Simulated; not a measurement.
# SnBr2, PBE with spin-orbit coupling: a self-consistent calculation at fixed positions

Program: an electronic-structure code (development build), plane waves with its own PAW datasets. The cell is a known structure type with other elements put in, at an estimated volume. It was generated, and needn't be a real material.

## Input

Lengths are in Å, energies in eV and positions fractional. Keys for the starting density, mixing and convergence are left out.

```yaml
crystal:
  lattice:
    - [0.0, 3.886007, 3.886007]
    - [3.886007, 0.0, 3.886007]
    - [3.886007, 3.886007, 0.0]
  atoms:
    - { symbol: Sn, position: [0.0, 0.0, 0.0] }
    - { symbol: Br, position: [0.25, 0.25, 0.25] }
    - { symbol: Br, position: [0.75, 0.75, 0.75] }
kpoints:
  mp_grid: { grid: [4, 4, 4], shift: [0.0, 0.0, 0.0] }
magnetization:
  noncollinear: true
  spin_orbit: true
scf:
  occupations: { method: methfessel_paxton, width: 0.0355 }
hamiltonian:
  pseudopotentials: { kind: paw_fr }
  xc: pbe
basis:
  ecutwfc: 420
```

## Result

- Free energy: -11595.2921 eV per cell, -3865.0974 eV per atom (its zero depends on the PAW datasets)
- Energy extrapolated to zero smearing: -11595.2921 eV per cell
- Valence electrons: 28
- k-points at the start of the run: 8
- Spin: spinor wavefunctions, with every site's spin moment under 0.01 μB

Electrons near each atom are the smooth valence density's integral over a sphere (radii in Å: Sn 1.40, Br 1.40). The spheres may overlap, only waves up to 11 Å⁻¹ are summed, and the values aren't ionic charges.

| Atom | Electrons |
|---|---|
| Sn 1 | 11.75 |
| Br 2 | 5.98 |
| Br 3 | 5.98 |

Long-wave Fourier components of the smooth valence density, as its integral over the cell times exp(-iG·r), in electrons:

| h k l | d, Å | Re | Im |
|---|---|---|---|
| 0 0 1 | 4.487 | 10.3 | 0.00 |
| 0 1 0 | 4.487 | 10.3 | 0.00 |
| 1 0 0 | 4.487 | 10.3 | 0.00 |
| 1 1 1 | 4.487 | 10.3 | 0.00 |
| 0 1 1 | 3.886 | 1.26 | 0.00 |
| 1 0 1 | 3.886 | 1.26 | 0.00 |
| 1 1 0 | 3.886 | 1.26 | 0.00 |
| 0 1 -1 | 2.748 | 12.2 | 0.00 |
| 1 0 -1 | 2.748 | 12.2 | 0.00 |
| 1 1 2 | 2.748 | 12.2 | 0.00 |
| 1 2 1 | 2.748 | 12.2 | 0.00 |
| 1 -1 0 | 2.748 | 12.2 | 0.00 |
| 2 1 1 | 2.748 | 12.2 | 0.00 |
| 0 1 2 | 2.343 | 6.38 | 0.00 |

This state isn't known to be the ground state.
